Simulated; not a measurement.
# F6PtMn, r2SCAN with spin-orbit coupling: a self-consistent calculation at fixed positions

Program: an electronic-structure code (development build), plane waves with its own PAW datasets. The cell is strained, with displaced atoms. It was generated, and needn't be a real material.

## Input

Lengths are in Å, energies in eV and positions fractional. Keys for the starting density, mixing and convergence are left out.

```yaml
crystal:
  lattice:
    - [5.063673, 0.018035, 0.00947]
    - [-2.516218, 4.385811, 0.004158]
    - [-0.001587, -2.920313, 4.674813]
  atoms:
    - { symbol: F, position: [0.215375, 0.877225, 0.764802] }
    - { symbol: F, position: [0.861299, 0.115517, 0.75139] }
    - { symbol: F, position: [0.683363, 0.564812, 0.79706] }
    - { symbol: F, position: [0.768408, 0.114986, 0.232297] }
    - { symbol: F, position: [0.145407, 0.90351, 0.23731] }
    - { symbol: F, position: [0.334442, 0.450493, 0.198656] }
    - { symbol: Pt, position: [0.00989, 0.018943, 0.002962] }
    - { symbol: Mn, position: [0.490638, 0.975613, 0.491801], spin: 4.5, spin_axis: [-0.00029, -0.52981, 0.84812] }
kpoints:
  mp_grid: { grid: [4, 5, 4], shift: [0.5, 0.5, 0.5] }
magnetization:
  noncollinear: true
  spin_orbit: true
scf:
  occupations: { method: fermi_dirac }
hamiltonian:
  pseudopotentials: { kind: paw_fr }
  xc: r2scan
basis:
  ecutwfc: 500
```

## Result

- Free energy: -21270.2180 eV per cell, -2658.7773 eV per atom (its zero depends on the PAW datasets)
- Energy extrapolated to zero smearing: -21270.2180 eV per cell
- Valence electrons: 75
- k-points at the start of the run: 80
- Spin: spinor wavefunctions
- Total spin moment of the cell: about (0.0, -2.6, 4.2) μB

Electrons near each atom are the smooth valence density's integral over a sphere (radii in Å: F 0.96, Pt 1.40, Mn 1.40). The spheres may overlap, only waves up to 11 Å⁻¹ are summed, and the values aren't ionic charges. The spin moments are the program's own, under a smooth weight round each atom that overlaps its neighbours', so an atom can show some of a neighbour's spin and they needn't add up to the total.

| Atom | Electrons | Spin moment (x, y, z), μB |
|---|---|---|
| F 1 | 6.88 | 0.00, -0.08, 0.13 |
| F 2 | 6.80 | 0.00, -0.13, 0.21 |
| F 3 | 6.89 | 0.00, -0.05, 0.07 |
| F 4 | 6.85 | 0.00, -0.08, 0.13 |
| F 5 | 6.81 | 0.00, -0.11, 0.17 |
| F 6 | 6.99 | 0.00, -0.10, 0.15 |
| Pt 7 | 19.09 | -0.01, -0.04, 0.07 |
| Mn 8 | 14.19 | 0.00, -2.28, 3.65 |

Long-wave Fourier components of the smooth valence density, as its integral over the cell times exp(-iG·r), in electrons:

| h k l | d, Å | Re | Im |
|---|---|---|---|
| 0 0 1 | 4.681 | 7.41 | -0.79 |
| 1 0 0 | 4.206 | 5.52 | -1.21 |
| 0 1 -1 | 4.189 | 4.07 | -1.70 |
| 1 -1 0 | 4.175 | 3.89 | 1.62 |
| 0 1 0 | 3.732 | 30.5 | 0.46 |
| 1 0 -1 | 3.720 | 30.3 | -2.07 |
| 1 -1 1 | 3.715 | 31.4 | -0.49 |
| 1 0 1 | 2.752 | 11.7 | 1.24 |
| 0 1 -2 | 2.737 | 14.8 | 0.05 |
| 1 -1 -1 | 2.736 | 16.1 | -0.72 |
| 1 1 -1 | 2.544 | 6.53 | 0.46 |
| 2 -1 0 | 2.532 | 4.19 | -1.38 |
| 1 -2 1 | 2.528 | 5.10 | -1.82 |
| 0 1 1 | 2.371 | -5.88 | -3.07 |

This state isn't known to be the ground state.
